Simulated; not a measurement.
# BiNaF6, PBEsol: a self-consistent calculation at fixed positions

Program: an electronic-structure code (development build), plane waves with its own PAW datasets. The cell matches entry 1527497 of the Crystallography Open Database, at 0.967 times its volume per atom.

## Input

Lengths are in Å, energies in eV and positions fractional. Keys for the starting density, mixing and convergence are left out.

```yaml
crystal:
  lattice:
    - [2.70354202, 1.56089503, 4.99703364]
    - [-2.70354202, 1.56089503, 4.99703364]
    - [0.0, -3.12178017, 4.99703364]
  atoms:
    - { symbol: Bi, position: [0.0, 0.0, 0.0] }
    - { symbol: Na, position: [0.5, 0.5, 0.5] }
    - { symbol: F, position: [0.399, 0.815, 0.026] }
    - { symbol: F, position: [0.026, 0.399, 0.815] }
    - { symbol: F, position: [0.815, 0.026, 0.399] }
    - { symbol: F, position: [0.601, 0.185, 0.974] }
    - { symbol: F, position: [0.974, 0.601, 0.185] }
    - { symbol: F, position: [0.185, 0.974, 0.601] }
kpoints:
  mp_grid: { grid: [4, 4, 4], shift: [0.0, 0.0, 0.0] }
magnetization:
  spin_polarized: false
scf:
  occupations: { method: fermi_dirac }
hamiltonian:
  pseudopotentials: { kind: paw }
  xc: pbesol
basis:
  ecutwfc: 420
```

## Result

- Free energy: -18520.7493 eV per cell, -2315.0937 eV per atom (its zero depends on the PAW datasets)
- Energy extrapolated to zero smearing: -18520.7493 eV per cell
- Valence electrons: 66
- k-points at the start of the run: 14
- Spin: not polarised

Electrons near each atom are the smooth valence density's integral over a sphere (radii in Å: Bi 1.40, Na 1.40, F 0.96). The spheres may overlap, only waves up to 11 Å⁻¹ are summed, and the values aren't ionic charges.

| Atom | Electrons |
|---|---|
| Bi 1 | 13.38 |
| Na 2 | 8.16 |
| F 3 | 6.68 |
| F 4 | 6.68 |
| F 5 | 6.68 |
| F 6 | 6.68 |
| F 7 | 6.68 |
| F 8 | 6.68 |

Long-wave Fourier components of the smooth valence density, as its integral over the cell times exp(-iG·r), in electrons:

| h k l | d, Å | Re | Im |
|---|---|---|---|
| 1 1 1 | 4.997 | 5.84 | 0.00 |
| 0 1 0 | 4.470 | 10.3 | 0.00 |
| 1 0 0 | 4.470 | 10.3 | 0.00 |
| 0 0 1 | 4.470 | 10.3 | 0.00 |
| 1 1 0 | 3.971 | 15.4 | 0.00 |
| 0 1 1 | 3.971 | 15.4 | 0.00 |
| 1 0 1 | 3.971 | 15.4 | 0.00 |
| 1 2 1 | 2.926 | 16.2 | 0.00 |
| 2 1 1 | 2.926 | 16.2 | 0.00 |
| 1 1 2 | 2.926 | 16.2 | 0.00 |
| 0 1 -1 | 2.704 | -0.22 | 0.00 |
| 1 0 -1 | 2.704 | -0.22 | 0.00 |
| 1 -1 0 | 2.704 | -0.22 | 0.00 |
| 2 2 1 | 2.525 | -5.68 | 0.00 |

This state isn't known to be the ground state.
